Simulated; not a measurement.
# InTlS2, LDA with spin-orbit coupling: a self-consistent calculation at fixed positions

Program: an electronic-structure code (development build), plane waves with its own PAW datasets. The cell is a known structure type with other elements put in, then strained and with its atoms displaced. It was generated, and needn't be a real material.

## Input

Lengths are in Å, energies in eV and positions fractional. Keys for the starting density, mixing and convergence are left out.

```yaml
crystal:
  lattice:
    - [1.769461, 3.166175, 0.008361]
    - [-1.91506, 3.250237, 0.082096]
    - [-0.137759, 0.097574, 6.874754]
  atoms:
    - { symbol: In, position: [0.033002, 0.034514, 0.016387] }
    - { symbol: Tl, position: [0.050495, 0.948775, 0.447585] }
    - { symbol: S, position: [0.334183, 0.296468, 0.23212] }
    - { symbol: S, position: [0.620269, 0.699627, 0.753381] }
kpoints:
  mp_grid: { grid: [6, 6, 3], shift: [0.0, 0.5, 0.0] }
magnetization:
  noncollinear: true
  spin_orbit: true
scf:
  occupations: { method: gaussian, width: 0.0232 }
hamiltonian:
  pseudopotentials: { kind: paw_fr }
  xc: lda
basis:
  ecutwfc: 420
```

## Result

- Free energy: -18378.8981 eV per cell, -4594.7245 eV per atom (its zero depends on the PAW datasets)
- Energy extrapolated to zero smearing: -18378.8978 eV per cell
- Valence electrons: 38
- k-points at the start of the run: 54
- Spin: spinor wavefunctions, with every site's spin moment under 0.01 μB

Electrons near each atom are the smooth valence density's integral over a sphere (radii in Å: In 1.40, Tl 1.40, S 1.32). The spheres may overlap, only waves up to 11 Å⁻¹ are summed, and the values aren't ionic charges.

| Atom | Electrons |
|---|---|
| In 1 | 11.56 |
| Tl 2 | 11.48 |
| S 3 | 5.53 |
| S 4 | 5.21 |

Long-wave Fourier components of the smooth valence density, as the integral over the cell of the density times exp(-iG·r), in electrons:

| h k l | d, Å | Re | Im |
|---|---|---|---|
| 0 0 1 | 6.869 | 1.37 | -4.67 |
| 0 0 2 | 3.434 | 8.04 | 2.53 |
| 0 1 0 | 3.255 | 13.2 | 0.60 |
| 1 1 0 | 3.205 | 11.4 | -3.68 |
| 1 0 0 | 3.131 | 11.0 | -4.35 |
| 0 1 1 | 2.998 | -3.46 | -6.87 |
| 1 1 1 | 2.935 | 3.87 | -5.13 |
| 0 1 -1 | 2.888 | 5.14 | -0.89 |
| 1 1 -1 | 2.875 | -3.54 | -0.68 |
| 1 0 -1 | 2.871 | 5.49 | 3.58 |
| 1 0 1 | 2.828 | -3.49 | -3.02 |
| 0 1 2 | 2.421 | 8.94 | 2.01 |
| 1 1 2 | 2.375 | 10.8 | 0.09 |
| 1 0 -2 | 2.337 | 10.7 | -3.98 |

This state isn't known to be the ground state.
